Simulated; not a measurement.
# Tl8S6, PBE: a self-consistent calculation at fixed positions

Program: an electronic-structure code (development build), plane waves with its own PAW datasets. The cell is a known structure type with other elements put in, then strained and with its atoms displaced. It was generated, and needn't be a real material.

## Input

Lengths are in Å, energies in eV and positions fractional. Keys for the starting density, mixing and convergence are left out.

```yaml
crystal:
  lattice:
    - [2.131043, 3.669797, 0.070237]
    - [-1.898944, 3.535795, 0.033029]
    - [0.165046, -2.013427, 26.285135]
  atoms:
    - { symbol: Tl, position: [0.648608, 0.692808, 0.040559] }
    - { symbol: Tl, position: [0.301709, 0.351207, 0.964696] }
    - { symbol: Tl, position: [0.937597, 0.074141, 0.091994] }
    - { symbol: Tl, position: [0.966609, 0.985202, 0.909106] }
    - { symbol: Tl, position: [0.768491, 0.702755, 0.247837] }
    - { symbol: Tl, position: [0.319891, 0.109499, 0.751787] }
    - { symbol: Tl, position: [0.542787, 0.392869, 0.39687] }
    - { symbol: Tl, position: [0.494373, 0.616278, 0.614493] }
    - { symbol: S, position: [0.40507, 0.310863, 0.177013] }
    - { symbol: S, position: [0.580707, 0.673046, 0.81651] }
    - { symbol: S, position: [0.156932, 0.08366, 0.312412] }
    - { symbol: S, position: [0.982273, 0.86369, 0.683602] }
    - { symbol: S, position: [0.85897, 0.737366, 0.447416] }
    - { symbol: S, position: [0.131575, 0.195592, 0.542774] }
kpoints:
  mp_grid: { grid: [5, 5, 1], shift: [0.0, 0.0, 0.5] }
magnetization:
  spin_polarized: false
scf:
  occupations: { method: fermi_dirac }
  lower_state_search: "off"
hamiltonian:
  pseudopotentials: { kind: paw }
  xc: pbe
basis:
  ecutwfc: 420
```

## Result

- Free energy: -96961.9403 eV per cell, -6925.8529 eV per atom (its zero depends on the PAW datasets)
- Energy extrapolated to zero smearing: -96961.8479 eV per cell
- Valence electrons: 140
- k-points at the start of the run: 13
- Spin: not polarised

Electrons near each atom are the smooth valence density's integral over a sphere (radii in Å: Tl 1.40, S 1.32). The spheres may overlap, only waves up to 11 Å⁻¹ are summed, and the values aren't ionic charges.

| Atom | Electrons |
|---|---|
| Tl 1 | 11.51 |
| Tl 2 | 11.46 |
| Tl 3 | 11.40 |
| Tl 4 | 11.33 |
| Tl 5 | 11.11 |
| Tl 6 | 11.26 |
| Tl 7 | 11.14 |
| Tl 8 | 11.12 |
| S 9 | 5.06 |
| S 10 | 5.23 |
| S 11 | 5.08 |
| S 12 | 5.15 |
| S 13 | 5.08 |
| S 14 | 4.94 |

Long-wave Fourier components of the smooth valence density, as its integral over the cell times exp(-iG·r), in electrons:

| h k l | d, Å | Re | Im |
|---|---|---|---|
| 0 0 1 | 26.308 | 16.0 | -0.09 |
| 0 0 2 | 13.154 | 6.65 | -1.14 |
| 0 0 3 | 8.770 | 17.1 | -2.86 |
| 0 0 4 | 6.577 | 1.46 | 2.53 |
| 0 0 5 | 5.262 | 7.07 | -3.52 |
| 0 0 6 | 4.385 | -32.6 | 3.18 |
| 0 0 7 | 3.758 | -9.91 | 1.71 |
| 1 0 0 | 3.614 | -6.60 | 3.64 |
| 1 1 0 | 3.590 | 2.12 | -6.94 |
| 1 0 -1 | 3.588 | -7.03 | 5.09 |
| 1 1 -1 | 3.587 | -7.78 | 1.24 |
| 1 0 1 | 3.572 | 25.6 | -1.09 |
| 1 1 1 | 3.528 | 0.83 | 6.64 |
| 1 1 -2 | 3.520 | 22.2 | 6.46 |

This state isn't known to be the ground state.
